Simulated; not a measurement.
# Cu4Ge4Ce4, PBE: a self-consistent calculation at fixed positions

Program: an electronic-structure code (development build), plane waves with its own PAW datasets. The cell matches entry 1533361 of the Crystallography Open Database, at 0.976 times its volume per atom.

## Input

Lengths are in Å, energies in eV and positions fractional. Keys for the starting density, mixing and convergence are left out.

```yaml
crystal:
  lattice:
    - [4.26732473, 0.0, 0.0]
    - [-2.13366237, 3.69561035, 0.0]
    - [0.0, 0.0, 15.7103415]
  atoms:
    - { symbol: Cu, position: [0.3333, 0.6667, 0.125], spin: 1.0 }
    - { symbol: Cu, position: [0.3333, 0.6667, 0.625], spin: 1.0 }
    - { symbol: Cu, position: [0.6666, 0.3333, 0.375], spin: 1.0 }
    - { symbol: Cu, position: [0.6666, 0.3333, 0.875], spin: 1.0 }
    - { symbol: Ge, position: [0.3333, 0.6667, 0.375] }
    - { symbol: Ge, position: [0.3333, 0.6667, 0.875] }
    - { symbol: Ge, position: [0.6666, 0.3333, 0.125] }
    - { symbol: Ge, position: [0.6666, 0.3333, 0.625] }
    - { symbol: Ce, position: [0.0, 0.0, 0.0], spin: 1.0 }
    - { symbol: Ce, position: [0.0, 0.0, 0.5], spin: 1.0 }
    - { symbol: Ce, position: [0.0, 0.0, 0.25], spin: 1.0 }
    - { symbol: Ce, position: [0.0, 0.0, 0.75], spin: 1.0 }
kpoints:
  mp_grid: { grid: [5, 5, 2], shift: [0.0, 0.0, 0.5] }
magnetization:
  spin_polarized: true
scf:
  occupations: { method: fermi_dirac }
hamiltonian:
  pseudopotentials: { kind: paw }
  xc: pbe
basis:
  ecutwfc: 420
```

## Result

- Free energy: -69990.3797 eV per cell, -5832.5316 eV per atom (its zero depends on the PAW datasets)
- Energy extrapolated to zero smearing: -69989.9744 eV per cell
- Valence electrons: 180
- k-points at the start of the run: 9
- Spin: collinear
- Total spin moment of the cell: about 3.3 μB

Electrons near each atom are the smooth valence density's integral over a sphere (radii in Å: Cu 1.40, Ge 1.40, Ce 1.40). The spheres may overlap, only waves up to 11 Å⁻¹ are summed, and the values aren't ionic charges. The spin moments are the program's own, from other spheres that don't overlap.

| Atom | Electrons | Spin moment, μB |
|---|---|---|
| Cu 1 | 18.66 | 0.01 |
| Cu 2 | 18.66 | 0.01 |
| Cu 3 | 18.66 | 0.01 |
| Cu 4 | 18.66 | 0.01 |
| Ge 5 | 13.13 | -0.02 |
| Ge 6 | 13.13 | -0.02 |
| Ge 7 | 13.13 | -0.02 |
| Ge 8 | 13.13 | -0.02 |
| Ce 9 | 9.38 | 0.70 |
| Ce 10 | 9.38 | 0.70 |
| Ce 11 | 9.38 | 0.70 |
| Ce 12 | 9.38 | 0.70 |

Long-wave Fourier components of the smooth valence density, as its integral over the cell times exp(-iG·r), in electrons:

| h k l | d, Å | Re | Im |
|---|---|---|---|
| 0 0 4 | 3.928 | -82.3 | 0.00 |
| 1 0 0 | 3.696 | -28.7 | -0.02 |
| 1 -1 0 | 3.696 | -28.7 | -0.02 |
| 0 1 0 | 3.696 | -28.7 | 0.00 |
| 1 0 2 | 3.344 | -17.0 | -0.01 |
| 1 0 -2 | 3.344 | 17.0 | 0.01 |
| 1 -1 2 | 3.344 | 17.0 | 0.01 |
| 1 -1 -2 | 3.344 | -17.0 | -0.01 |
| 0 1 2 | 3.344 | 17.0 | 0.00 |
| 0 1 -2 | 3.344 | -17.0 | 0.00 |
| 1 0 4 | 2.692 | 60.4 | 0.01 |
| 1 0 -4 | 2.692 | 60.4 | 0.01 |
| 1 -1 4 | 2.692 | 60.4 | 0.01 |
| 1 -1 -4 | 2.692 | 60.4 | 0.01 |

This state isn't known to be the ground state. An open f shell has many self-consistent states, and a run often ends in a higher one.
